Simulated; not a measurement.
# PMn3N, HSE06: a self-consistent calculation at fixed positions

Program: an electronic-structure code (development build), plane waves with its own PAW datasets. The cell is a known structure type with other elements put in, then strained and with its atoms displaced. It was generated, and needn't be a real material.

## Input

Lengths are in Å, energies in eV and positions fractional. Keys for the starting density, mixing and convergence are left out.

```yaml
crystal:
  lattice:
    - [3.875002, -0.002536, 0.028676]
    - [-0.002536, 3.840328, -0.006158]
    - [0.028676, -0.006158, 3.787115]
  atoms:
    - { symbol: P, position: [0.023177, 0.976726, 0.041266], spin: 0.0 }
    - { symbol: Mn, position: [0.011885, 0.533948, 0.426424], spin: 4.5 }
    - { symbol: Mn, position: [0.394079, 0.004238, 0.496657], spin: -4.5 }
    - { symbol: Mn, position: [0.466591, 0.445905, 0.993407], spin: 4.5 }
    - { symbol: "N", position: [0.524331, 0.506334, 0.580386], spin: 0.0 }
kpoints:
  mp_grid: { grid: [5, 5, 5], shift: [0, 0, 0] }
magnetization:
  spin_polarized: true
scf:
  occupations: { method: fermi_dirac, width: 0.0488 }
hamiltonian:
  pseudopotentials: { kind: paw }
  xc: hse06
basis:
  ecutwfc: 420
```

## Result

- Free energy: -12832.5348 eV per cell, -2566.5070 eV per atom (its zero depends on the PAW datasets)
- Energy extrapolated to zero smearing: -12832.5313 eV per cell
- Valence electrons: 55
- k-points at the start of the run: 63
- Spin: collinear
- Total spin moment of the cell: about 3.1 μB

Electrons near each atom are the smooth valence density's integral over a sphere (radii in Å: P 1.39, Mn 1.40, N 1.02). The spheres may overlap, only waves up to 11 Å⁻¹ are summed, and the values aren't ionic charges. The spin moments are the program's own, from other spheres that don't overlap.

| Atom | Electrons | Spin moment, μB |
|---|---|---|
| P 1 | 4.99 | -0.01 |
| Mn 2 | 15.15 | 3.01 |
| Mn 3 | 15.12 | -3.31 |
| Mn 4 | 15.70 | 2.58 |
| N 5 | 5.45 | -0.06 |

Long-wave Fourier components of the smooth valence density, as its integral over the cell times exp(-iG·r), in electrons:

| h k l | d, Å | Re | Im |
|---|---|---|---|
| 1 0 0 | 3.875 | -10.2 | -10.5 |
| 0 1 0 | 3.840 | -12.1 | -1.19 |
| 0 0 1 | 3.787 | -11.3 | -3.83 |
| 1 -1 0 | 2.729 | -3.01 | -9.70 |
| 1 0 1 | 2.729 | -7.27 | -2.53 |
| 1 1 0 | 2.726 | -4.35 | 1.47 |
| 0 1 -1 | 2.701 | -7.36 | -6.56 |
| 0 1 1 | 2.692 | -5.24 | -2.96 |
| 1 0 -1 | 2.688 | -5.74 | 10.5 |
| 1 -1 1 | 2.228 | 20.0 | 10.7 |
| 1 1 1 | 2.221 | 20.4 | 12.7 |
| 1 1 -1 | 2.204 | 18.1 | 2.54 |
| 1 -1 -1 | 2.201 | 20.7 | 0.12 |
| 2 0 0 | 1.937 | 17.6 | 8.27 |

This state isn't known to be the ground state.
